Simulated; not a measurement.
# P2Li2Be2Cr2CB2, r2SCAN +U: a self-consistent calculation at fixed positions

Program: an electronic-structure code (development build), plane waves with its own PAW datasets. The cell is a stack of two films. It was generated, and needn't be a real material.

## Input

Lengths are in Å, energies in eV and positions fractional. Keys for the starting density, mixing and convergence are left out.

```yaml
crystal:
  lattice:
    - [5.740011, -0.020485, 0.011024]
    - [-0.348017, -3.157097, -0.005074]
    - [0.013931, 0.01003, 7.251367]
  atoms:
    - { symbol: P, position: [0.616559, 0.880951, 0.452041] }
    - { symbol: P, position: [0.065039, 0.373827, 0.142905] }
    - { symbol: Li, position: [0.193041, 0.882877, 0.45419] }
    - { symbol: Li, position: [0.49158, 0.374254, 0.152525] }
    - { symbol: Be, position: [0.840348, 0.380121, 0.452706] }
    - { symbol: Be, position: [0.840422, 0.866477, 0.151533] }
    - { symbol: Cr, position: [0.954809, 0.455143, 0.750701] }
    - { symbol: Cr, position: [0.540186, 0.744923, 0.752416] }
    - { symbol: C, position: [0.248826, 0.115012, 0.911279] }
    - { symbol: B, position: [0.662347, 0.298864, 0.912258] }
    - { symbol: B, position: [0.838506, 0.886695, 0.905635] }
kpoints:
  mp_grid: { grid: [3, 6, 3], shift: [0.0, 0.0, 0.0] }
magnetization:
  spin_polarized: false
scf:
  occupations: { method: tetrahedron }
  lower_state_search: "off"
hamiltonian:
  pseudopotentials: { kind: paw }
  xc: r2scan
  hubbard:
    projectors: all-electron-ortho-atomic
    sites: [{ species: Cr, l: d, u_eff: 3.96 }]
basis:
  ecutwfc: 500
```

## Result

- Free energy: -9428.6474 eV per cell, -857.1498 eV per atom (its zero depends on the PAW datasets)
- Valence electrons: 58
- k-points at the start of the run: 28
- Spin: not polarised

Electrons near each atom are the smooth valence density's integral over a sphere (radii in Å: P 1.39, Li 1.40, Be 1.31, Cr 1.40, C 1.06, B 1.15). The spheres may overlap, only waves up to 11 Å⁻¹ are summed, and the values aren't ionic charges.

| Atom | Electrons |
|---|---|
| P 1 | 4.90 |
| P 2 | 4.72 |
| Li 3 | 2.78 |
| Li 4 | 3.06 |
| Be 5 | 2.41 |
| Be 6 | 2.64 |
| Cr 7 | 13.72 |
| Cr 8 | 13.74 |
| C 9 | 3.33 |
| B 10 | 3.16 |
| B 11 | 3.36 |

Eigenvalues of the Hubbard occupation matrices (for one spin):

- Cr 7 3d: 0.13 0.17 0.72 0.76 0.79
- Cr 8 3d: 0.17 0.21 0.47 0.82 0.84

Long-wave Fourier components of the smooth valence density, as its integral over the cell times exp(-iG·r), in electrons:

| h k l | d, Å | Re | Im |
|---|---|---|---|
| 0 0 1 | 7.251 | 4.71 | 21.3 |
| 1 0 0 | 5.708 | 0.53 | 8.26 |
| 1 0 1 | 4.493 | -4.80 | -1.50 |
| 1 0 -1 | 4.477 | 8.13 | -0.14 |
| 0 0 2 | 3.626 | -15.2 | 4.01 |
| 0 1 0 | 3.158 | -7.02 | 4.94 |
| 1 0 2 | 3.065 | -0.91 | -5.76 |
| 1 0 -2 | 3.055 | 0.38 | -4.27 |
| 0 1 -1 | 2.898 | 5.31 | 2.40 |
| 1 -1 0 | 2.897 | -4.79 | 6.73 |
| 0 1 1 | 2.893 | -8.22 | -11.4 |
| 2 0 0 | 2.854 | 13.4 | -2.24 |
| 1 -1 1 | 2.694 | -3.91 | -7.17 |
| 1 -1 -1 | 2.686 | 10.5 | 4.76 |

This state isn't known to be the ground state.
